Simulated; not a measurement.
# Hg4As6I2, a composed functional: a self-consistent calculation at fixed positions

Program: an electronic-structure code (development build), plane waves with its own PAW datasets. The cell is a known structure type with other elements put in, at an estimated volume. It was generated, and needn't be a real material.

## Input

Lengths are in Å, energies in eV and positions fractional. Keys for the starting density, mixing and convergence are left out.

```yaml
crystal:
  lattice:
    - [4.293989, 4.88342, 0.0]
    - [4.293989, -4.88342, 0.0]
    - [1.496075, 0.0, -7.955811]
  atoms:
    - { symbol: Hg, position: [0.3895, 0.1007, 0.71] }
    - { symbol: Hg, position: [0.8993, 0.6105, 0.79] }
    - { symbol: Hg, position: [0.6105, 0.8993, 0.29] }
    - { symbol: Hg, position: [0.1007, 0.3895, 0.21] }
    - { symbol: As, position: [0.1715, 0.0771, 0.0307] }
    - { symbol: As, position: [0.9229, 0.8285, 0.4693] }
    - { symbol: As, position: [0.8285, 0.9229, 0.9693] }
    - { symbol: As, position: [0.0771, 0.1715, 0.5307] }
    - { symbol: As, position: [0.7905, 0.2095, 0.75] }
    - { symbol: As, position: [0.2095, 0.7905, 0.25] }
    - { symbol: I, position: [0.3736, 0.6264, 0.75] }
    - { symbol: I, position: [0.6264, 0.3736, 0.25] }
kpoints:
  mp_grid: { grid: [3, 3, 3], shift: [0.5, 0.5, 0.5] }
magnetization:
  spin_polarized: false
scf:
  occupations: { method: fermi_dirac, width: 0.0516 }
  lower_state_search: "off"
hamiltonian:
  pseudopotentials: { kind: paw }
  xc: { exchange: { slater: 0.31, rpbe: 0.69 }, correlation: vwn5 }
basis:
  ecutwfc: 420
```

## Result

- Free energy: -99387.1035 eV per cell, -8282.2586 eV per atom (its zero depends on the PAW datasets)
- Energy extrapolated to zero smearing: -99387.1031 eV per cell
- Valence electrons: 204
- k-points at the start of the run: 10
- Spin: not polarised

Electrons near each atom are the smooth valence density's integral over a sphere (radii in Å: Hg 1.40, As 1.40, I 1.40). The spheres may overlap, only waves up to 11 Å⁻¹ are summed, and the values aren't ionic charges.

| Atom | Electrons |
|---|---|
| Hg 1 | 18.57 |
| Hg 2 | 18.57 |
| Hg 3 | 18.57 |
| Hg 4 | 18.57 |
| As 5 | 14.05 |
| As 6 | 14.05 |
| As 7 | 14.05 |
| As 8 | 14.05 |
| As 9 | 14.07 |
| As 10 | 14.07 |
| I 11 | 15.11 |
| I 12 | 15.11 |

Long-wave Fourier components of the smooth valence density, as the integral over the cell of the density times exp(-iG·r), in electrons:

| h k l | d, Å | Re | Im |
|---|---|---|---|
| 0 1 0 | 6.386 | 23.8 | 0.00 |
| 1 0 0 | 6.386 | 23.8 | 0.00 |
| 0 1 1 | 5.359 | 2.40 | 0.00 |
| 1 0 1 | 5.359 | -2.40 | 0.00 |
| 1 -1 0 | 4.883 | 3.47 | 0.00 |
| 0 1 -1 | 4.671 | -7.92 | 0.00 |
| 1 0 -1 | 4.671 | 7.92 | 0.00 |
| 1 1 0 | 4.220 | -11.8 | 0.00 |
| 1 -1 1 | 4.162 | 15.8 | 0.00 |
| 1 -1 -1 | 4.162 | -15.8 | 0.00 |
| 0 0 2 | 3.978 | -57.6 | 0.00 |
| 0 1 2 | 3.611 | 9.61 | 0.00 |
| 1 0 2 | 3.611 | 9.61 | 0.00 |
| 1 1 2 | 3.205 | -13.2 | 0.00 |

This state isn't known to be the ground state.
